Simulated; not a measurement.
# Cl6Cs2Ag2, a composed functional: a self-consistent calculation at fixed positions

Program: an electronic-structure code (development build), plane waves with its own PAW datasets. The cell matches entry 1509779 of the Crystallography Open Database, at 0.972 times its volume per atom.

## Input

Lengths are in Å, energies in eV and positions fractional. Keys for the starting density, mixing and convergence are left out.

```yaml
crystal:
  lattice:
    - [0.0, 7.154371, 0.0]
    - [7.154371, 0.0, 0.0]
    - [3.577185, 3.577185, -5.361098]
  atoms:
    - { symbol: Cl, position: [0.2164, 0.2164, 0.0] }
    - { symbol: Cl, position: [0.2164, 0.7836, 0.0] }
    - { symbol: Cl, position: [0.7836, 0.7836, 0.0] }
    - { symbol: Cl, position: [0.7836, 0.2164, 0.0] }
    - { symbol: Cs, position: [0.75, 0.25, 0.5] }
    - { symbol: Cs, position: [0.25, 0.75, 0.5] }
    - { symbol: Ag, position: [0.5, 0.5, 0.0] }
    - { symbol: Ag, position: [0.0, 0.0, 0.0] }
    - { symbol: Cl, position: [0.2904, 0.2904, 0.4192] }
    - { symbol: Cl, position: [0.7096, 0.7096, 0.5808] }
kpoints:
  mp_grid: { grid: [3, 3, 4], shift: [0.0, 0.0, 0.0] }
magnetization:
  spin_polarized: false
scf:
  occupations: { method: gaussian, width: 0.0599 }
  lower_state_search: "off"
hamiltonian:
  pseudopotentials: { kind: paw }
  xc: { exchange: r2scan, correlation: pbesol }
basis:
  ecutwfc: 500
```

## Result

- Free energy: -33148.7579 eV per cell, -3314.8758 eV per atom (its zero depends on the PAW datasets)
- Energy extrapolated to zero smearing: -33148.7579 eV per cell
- Valence electrons: 98
- k-points at the start of the run: 14
- Spin: not polarised

Electrons near each atom are the smooth valence density's integral over a sphere (radii in Å: Cl 1.28, Cs 1.40, Ag 1.40). The spheres may overlap, only waves up to 11 Å⁻¹ are summed, and the values aren't ionic charges.

| Atom | Electrons |
|---|---|
| Cl 1 | 6.34 |
| Cl 2 | 6.34 |
| Cl 3 | 6.34 |
| Cl 4 | 6.34 |
| Cs 5 | 6.69 |
| Cs 6 | 6.69 |
| Ag 7 | 18.18 |
| Ag 8 | 18.65 |
| Cl 9 | 6.34 |
| Cl 10 | 6.34 |

Long-wave Fourier components of the smooth valence density, as its integral over the cell times exp(-iG·r), in electrons:

| h k l | d, Å | Re | Im |
|---|---|---|---|
| 0 1 0 | 5.951 | 1.87 | 0.00 |
| 0 1 1 | 5.951 | 1.87 | 0.00 |
| 1 0 0 | 5.951 | 1.87 | 0.00 |
| 1 0 1 | 5.951 | 1.87 | 0.00 |
| 0 0 1 | 5.361 | 33.2 | 0.00 |
| 1 1 1 | 5.059 | 32.6 | 0.00 |
| 1 -1 0 | 5.059 | 32.6 | 0.00 |
| 1 1 0 | 3.679 | 29.6 | 0.00 |
| 1 -1 1 | 3.679 | 29.6 | 0.00 |
| 1 -1 -1 | 3.679 | 29.6 | 0.00 |
| 1 1 2 | 3.679 | 29.6 | 0.00 |
| 0 2 1 | 3.577 | 28.9 | 0.00 |
| 2 0 1 | 3.577 | 28.9 | 0.00 |
| 0 1 2 | 3.197 | 8.46 | 0.00 |

This state isn't known to be the ground state.
